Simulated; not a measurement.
# Ni4In2, PBEsol: a self-consistent calculation at fixed positions

Program: an electronic-structure code (development build), plane waves with its own PAW datasets. The cell is strained, with displaced atoms. It was generated, and needn't be a real material.

## Input

Lengths are in Å, energies in eV and positions fractional. Keys for the starting density, mixing and convergence are left out.

```yaml
crystal:
  lattice:
    - [2.040312, 3.683089, -0.049723]
    - [-2.067171, 3.698597, 0.022696]
    - [-0.088917, -0.019158, 5.070607]
  atoms:
    - { symbol: Ni, position: [0.904527, 0.052338, 0.013942] }
    - { symbol: Ni, position: [0.974793, 0.030428, 0.517254] }
    - { symbol: In, position: [0.338334, 0.280557, 0.225447] }
    - { symbol: In, position: [0.695415, 0.643093, 0.719728] }
    - { symbol: Ni, position: [0.344912, 0.32379, 0.764929] }
    - { symbol: Ni, position: [0.719563, 0.632678, 0.285052] }
kpoints:
  mp_grid: { grid: [5, 5, 4], shift: [0.5, 0.5, 0.5] }
magnetization:
  spin_polarized: false
scf:
  occupations: { method: fermi_dirac }
  lower_state_search: "off"
hamiltonian:
  pseudopotentials: { kind: paw }
  xc: pbesol
basis:
  ecutwfc: 420
```

## Result

- Free energy: -34269.2087 eV per cell, -5711.5348 eV per atom (its zero depends on the PAW datasets)
- Energy extrapolated to zero smearing: -34269.1459 eV per cell
- Valence electrons: 98
- k-points at the start of the run: 50
- Spin: not polarised

Electrons near each atom are the smooth valence density's integral over a sphere (radii in Å: Ni 1.38, In 1.40). The spheres may overlap, only waves up to 11 Å⁻¹ are summed, and the values aren't ionic charges.

| Atom | Electrons |
|---|---|
| Ni 1 | 17.92 |
| Ni 2 | 17.84 |
| In 3 | 12.09 |
| In 4 | 12.14 |
| Ni 5 | 18.11 |
| Ni 6 | 18.25 |

Long-wave Fourier components of the smooth valence density, as the integral over the cell of the density times exp(-iG·r), in electrons:

| h k l | d, Å | Re | Im |
|---|---|---|---|
| 0 0 1 | 5.068 | -2.36 | 0.59 |
| 1 1 0 | 3.691 | 1.79 | 3.06 |
| 0 1 0 | 3.599 | 4.81 | -11.6 |
| 1 0 0 | 3.576 | 8.10 | 13.7 |
| 1 1 -1 | 2.994 | 11.4 | 6.39 |
| 0 1 1 | 2.973 | 10.4 | -7.40 |
| 1 1 1 | 2.973 | -10.1 | 12.8 |
| 1 0 -1 | 2.970 | -13.9 | 2.41 |
| 0 1 -1 | 2.898 | -7.19 | -7.36 |
| 1 0 1 | 2.876 | 8.99 | -3.92 |
| 0 0 2 | 2.534 | -11.2 | -1.49 |
| 1 2 0 | 2.118 | 52.7 | 2.08 |
| 2 1 0 | 2.103 | 48.3 | 4.27 |
| 1 0 -2 | 2.102 | 32.3 | 11.1 |

This state isn't known to be the ground state. Spin polarisation was switched off, and a magnetic state may lie much lower.
